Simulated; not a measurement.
# F9Co3Cs3, r2SCAN: a self-consistent calculation at fixed positions

Program: an electronic-structure code (development build), plane waves with its own PAW datasets. The cell is strained, with displaced atoms. It was generated, and needn't be a real material.

## Input

Lengths are in Å, energies in eV and positions fractional. Keys for the starting density, mixing and convergence are left out.

```yaml
crystal:
  lattice:
    - [3.206402, 5.445706, 0.039465]
    - [-2.748721, 5.181464, 0.110664]
    - [-2.987914, 1.744536, 7.223973]
  atoms:
    - { symbol: F, position: [0.683278, 0.054521, 0.658813] }
    - { symbol: F, position: [0.270062, 0.075861, 0.654357] }
    - { symbol: F, position: [0.709086, 0.582385, 0.71801] }
    - { symbol: F, position: [0.714494, 0.015227, 0.332138] }
    - { symbol: F, position: [0.334702, 0.964206, 0.340942] }
    - { symbol: F, position: [0.281072, 0.412353, 0.308267] }
    - { symbol: Co, position: [0.535175, 0.947889, 0.510458] }
    - { symbol: Cs, position: [0.976585, 0.027913, 0.982197] }
    - { symbol: F, position: [0.499933, 0.493358, 0.988122] }
    - { symbol: F, position: [0.988019, 0.491952, 0.988854] }
    - { symbol: F, position: [0.497453, 0.98192, 0.007707] }
    - { symbol: Co, position: [0.376395, 0.247325, 0.13177] }
    - { symbol: Co, position: [0.622621, 0.725993, 0.893274] }
    - { symbol: Cs, position: [0.265398, 0.523709, 0.681031] }
    - { symbol: Cs, position: [0.804132, 0.425206, 0.347848] }
kpoints:
  mp_grid: { grid: [4, 4, 3], shift: [0.5, 0.0, 0.5] }
magnetization:
  spin_polarized: false
scf:
  occupations: { method: fermi_dirac, width: 0.0151 }
  lower_state_search: "off"
hamiltonian:
  pseudopotentials: { kind: paw }
  xc: r2scan
basis:
  ecutwfc: 500
```

## Result

- Free energy: -39745.3561 eV per cell, -2649.6904 eV per atom (its zero depends on the PAW datasets)
- Energy extrapolated to zero smearing: -39745.3473 eV per cell
- Valence electrons: 141
- k-points at the start of the run: 24
- Spin: not polarised

Electrons near each atom are the smooth valence density's integral over a sphere (radii in Å: F 0.96, Co 1.39, Cs 1.40). The spheres may overlap, only waves up to 11 Å⁻¹ are summed, and the values aren't ionic charges.

| Atom | Electrons |
|---|---|
| F 1 | 6.73 |
| F 2 | 6.73 |
| F 3 | 6.83 |
| F 4 | 6.76 |
| F 5 | 6.79 |
| F 6 | 6.74 |
| Co 7 | 17.55 |
| Cs 8 | 6.75 |
| F 9 | 6.80 |
| F 10 | 6.75 |
| F 11 | 6.78 |
| Co 12 | 16.85 |
| Co 13 | 17.36 |
| Cs 14 | 6.76 |
| Cs 15 | 6.72 |

Long-wave Fourier components of the smooth valence density, as its integral over the cell times exp(-iG·r), in electrons:

| h k l | d, Å | Re | Im |
|---|---|---|---|
| 0 0 1 | 7.159 | 9.28 | 1.32 |
| 1 0 0 | 5.213 | -46.4 | 4.24 |
| 1 1 0 | 5.106 | -43.4 | -3.66 |
| 0 1 1 | 4.905 | -45.5 | -3.54 |
| 1 0 -1 | 4.829 | 18.0 | -0.09 |
| 1 1 1 | 4.809 | 20.7 | -0.23 |
| 0 1 0 | 4.468 | 13.8 | -2.35 |
| 1 0 1 | 3.787 | -14.8 | -0.25 |
| 0 1 2 | 3.725 | -12.2 | 2.58 |
| 1 1 -1 | 3.715 | -14.4 | -4.75 |
| 0 0 2 | 3.580 | 12.9 | 1.86 |
| 1 1 2 | 3.387 | 9.43 | -2.01 |
| 1 0 -2 | 3.371 | 7.81 | 2.51 |
| 0 1 -1 | 3.200 | -1.21 | 2.94 |

This state isn't known to be the ground state.
